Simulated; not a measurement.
# TiSe, a composed functional: a self-consistent calculation at fixed positions

Program: an electronic-structure code (development build), plane waves with its own PAW datasets. The cell is a known structure type with other elements put in, at an estimated volume. It was generated, and needn't be a real material.

## Input

Lengths are in Å, energies in eV and positions fractional. Keys for the starting density, mixing and convergence are left out.

```yaml
crystal:
  lattice:
    - [3.474155, 0.0, 0.0]
    - [0.0, 3.474155, 0.0]
    - [0.0, 0.0, 3.474155]
  atoms:
    - { symbol: Ti, position: [0.5, 0.5, 0.5] }
    - { symbol: Se, position: [0.0, 0.0, 0.0] }
kpoints:
  mp_grid: { grid: [3, 3, 3], shift: [0, 0, 0] }
magnetization:
  spin_polarized: false
scf:
  occupations: { method: fermi_dirac }
hamiltonian:
  pseudopotentials: { kind: paw }
  xc:
    exchange: pbe
    correlation: pbe
    exx: [{ coeff: 0.261, omega: 0.779 }, { coeff: 0.097 }]
basis:
  ecutwfc: 420
```

## Result

The hybrid ran on the mesh above. Its free energy and density were then corrected to a 5×5×5 mesh, by adding the change that a PBE run showed between the two meshes.

- Free energy: -7970.7695 eV per cell, -3985.3848 eV per atom (its zero depends on the PAW datasets)
- Valence electrons: 28
- k-points at the start of the run: 4
- Spin: not polarised

Electrons near each atom are the smooth valence density's integral over a sphere (radii in Å: Ti 1.40, Se 1.40). The spheres may overlap, only waves up to 11 Å⁻¹ are summed, and the values aren't ionic charges.

| Atom | Electrons |
|---|---|
| Ti 1 | 10.39 |
| Se 2 | 14.98 |

Long-wave Fourier components of the smooth valence density, as its integral over the cell times exp(-iG·r), in electrons:

| h k l | d, Å | Re | Im |
|---|---|---|---|
| 0 0 1 | 3.474 | 3.88 | 0.00 |
| 0 1 0 | 3.474 | 3.88 | 0.00 |
| 1 0 0 | 3.474 | 3.88 | 0.00 |
| 0 1 1 | 2.457 | 15.4 | 0.00 |
| 0 1 -1 | 2.457 | 15.4 | 0.00 |
| 1 0 1 | 2.457 | 15.4 | 0.00 |
| 1 0 -1 | 2.457 | 15.4 | 0.00 |
| 1 1 0 | 2.457 | 15.4 | 0.00 |
| 1 -1 0 | 2.457 | 15.4 | 0.00 |
| 1 1 1 | 2.006 | 2.98 | 0.00 |
| 1 1 -1 | 2.006 | 2.98 | 0.00 |
| 1 -1 1 | 2.006 | 2.98 | 0.00 |
| 1 -1 -1 | 2.006 | 2.98 | 0.00 |
| 0 0 2 | 1.737 | 10.8 | 0.00 |

This state isn't known to be the ground state.
